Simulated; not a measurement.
# Ru3Na3O6, r2SCAN: a self-consistent calculation at fixed positions

Program: an electronic-structure code (development build), plane waves with its own PAW datasets. The cell is a slab in vacuum. It was generated, and needn't be a real material.

## Input

Lengths are in Å, energies in eV and positions fractional. Keys for the starting density, mixing and convergence are left out.

```yaml
crystal:
  lattice:
    - [2.981087, 0.0, 0.0]
    - [1.492259, 2.588259, 0.0]
    - [0.0, 0.0, 33.65826802]
  atoms:
    - { symbol: Ru, position: [0.219678, 0.168342, 0.40333487] }
    - { symbol: Ru, position: [0.853848, 0.863554, 0.56410134] }
    - { symbol: Ru, position: [0.53551, 0.513365, 0.72568749] }
    - { symbol: Na, position: [0.880066, 0.845866, 0.32108494] }
    - { symbol: Na, position: [0.546742, 0.522172, 0.48363504] }
    - { symbol: Na, position: [0.181782, 0.202147, 0.64677168] }
    - { symbol: O, position: [0.224886, 0.195996, 0.27431251] }
    - { symbol: O, position: [0.865397, 0.878473, 0.43510302] }
    - { symbol: O, position: [0.53665, 0.49046, 0.5948589] }
    - { symbol: O, position: [0.515014, 0.519437, 0.36836594] }
    - { symbol: O, position: [0.188892, 0.196864, 0.53041986] }
    - { symbol: O, position: [0.869493, 0.847369, 0.69181949] }
kpoints:
  mp_grid: { grid: [7, 7, 1], shift: [0.5, 0.0, 0.0] }
magnetization:
  spin_polarized: false
scf:
  occupations: { method: fermi_dirac }
hamiltonian:
  pseudopotentials: { kind: paw }
  xc: r2scan
basis:
  ecutwfc: 500
```

## Result

- Free energy: -25542.3794 eV per cell, -2128.5316 eV per atom (its zero depends on the PAW datasets)
- Energy extrapolated to zero smearing: -25542.1183 eV per cell
- Valence electrons: 111
- k-points at the start of the run: 25
- Spin: not polarised

Electrons near each atom are the smooth valence density's integral over a sphere (radii in Å: Ru 1.40, Na 1.40, O 0.95). The spheres may overlap, only waves up to 11 Å⁻¹ are summed, and the values aren't ionic charges.

| Atom | Electrons |
|---|---|
| Ru 1 | 15.60 |
| Ru 2 | 15.72 |
| Ru 3 | 15.03 |
| Na 4 | 8.55 |
| Na 5 | 8.53 |
| Na 6 | 8.52 |
| O 7 | 5.22 |
| O 8 | 5.80 |
| O 9 | 5.81 |
| O 10 | 5.73 |
| O 11 | 5.77 |
| O 12 | 5.72 |

Long-wave Fourier components of the smooth valence density, as the integral over the cell of the density times exp(-iG·r), in electrons:

| h k l | d, Å | Re | Im |
|---|---|---|---|
| 0 0 1 | 33.658 | -71.7 | 8.38 |
| 0 0 2 | 16.829 | 3.26 | -0.86 |
| 0 0 3 | 11.219 | 20.1 | -9.26 |
| 0 0 4 | 8.415 | -1.58 | 2.17 |
| 0 0 5 | 6.732 | -3.85 | 14.1 |
| 0 0 6 | 5.610 | -16.5 | -17.3 |
| 0 0 7 | 4.808 | 25.3 | 6.54 |
| 0 0 8 | 4.207 | -7.45 | -0.18 |
| 0 0 9 | 3.740 | -8.44 | 3.57 |
| 0 0 10 | 3.366 | 3.76 | -2.37 |
| 0 0 11 | 3.060 | 3.07 | -10.6 |
| 0 0 12 | 2.805 | 4.59 | 22.1 |
| 0 0 13 | 2.589 | -13.1 | -18.2 |
| 0 1 0 | 2.588 | 0.30 | -1.40 |

This state isn't known to be the ground state.
